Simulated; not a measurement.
# ZnMg3Be2, r2SCAN: a self-consistent calculation at fixed positions

Program: an electronic-structure code (development build), plane waves with its own PAW datasets. The cell is a crystal's, with a point defect. It was generated, and needn't be a real material.

## Input

Lengths are in Å, energies in eV and positions fractional. Keys for the starting density, mixing and convergence are left out.

```yaml
crystal:
  lattice:
    - [-2.988278, -0.008254, 2.952139]
    - [3.092606, -0.011721, 3.056467]
    - [-0.003467, 5.823545, -0.019975]
  atoms:
    - { symbol: Zn, position: [0.995621, 0.493752, 0.245891] }
    - { symbol: Mg, position: [0.478753, 0.988928, 0.754567] }
    - { symbol: Mg, position: [0.041243, 0.510302, 0.743585] }
    - { symbol: Mg, position: [0.466106, 0.000349, 0.254861] }
    - { symbol: Be, position: [0.999528, 0.992898, 0.00112] }
    - { symbol: Be, position: [0.521039, 0.482523, 0.507743] }
kpoints:
  mp_grid: { grid: [4, 4, 3], shift: [0.5, 0.0, 0.5] }
magnetization:
  spin_polarized: false
scf:
  occupations: { method: methfessel_paxton, width: 0.0931 }
  lower_state_search: "off"
hamiltonian:
  pseudopotentials: { kind: paw }
  xc: r2scan
basis:
  ecutwfc: 500
```

## Result

- Free energy: -9289.0662 eV per cell, -1548.1777 eV per atom (its zero depends on the PAW datasets)
- Energy extrapolated to zero smearing: -9289.0667 eV per cell
- Valence electrons: 46
- k-points at the start of the run: 24
- Spin: not polarised

Electrons near each atom are the smooth valence density's integral over a sphere (radii in Å: Zn 1.40, Mg 1.40, Be 1.31). The spheres may overlap, only waves up to 11 Å⁻¹ are summed, and the values aren't ionic charges.

| Atom | Electrons |
|---|---|
| Zn 1 | 11.18 |
| Mg 2 | 9.09 |
| Mg 3 | 9.02 |
| Mg 4 | 8.98 |
| Be 5 | 1.77 |
| Be 6 | 1.77 |

Long-wave Fourier components of the smooth valence density, as its integral over the cell times exp(-iG·r), in electrons:

| h k l | d, Å | Re | Im |
|---|---|---|---|
| 0 0 1 | 5.823 | -0.10 | -1.82 |
| 0 1 0 | 4.348 | -1.74 | 0.62 |
| 1 0 0 | 4.200 | 1.72 | -4.47 |
| 0 1 -1 | 3.493 | 3.03 | -1.40 |
| 0 1 1 | 3.475 | 0.22 | 1.64 |
| 1 0 -1 | 3.413 | -0.09 | 1.97 |
| 1 0 1 | 3.400 | 3.07 | -1.99 |
| 1 -1 0 | 3.039 | -28.4 | -0.69 |
| 1 1 0 | 3.003 | -27.8 | -1.21 |
| 0 0 2 | 2.912 | -28.1 | -0.24 |
| 1 -1 1 | 2.695 | -2.13 | 1.20 |
| 1 -1 -1 | 2.693 | 2.30 | -1.19 |
| 1 1 -1 | 2.676 | 2.80 | -1.64 |
| 1 1 1 | 2.662 | -2.63 | 1.39 |

This state isn't known to be the ground state.
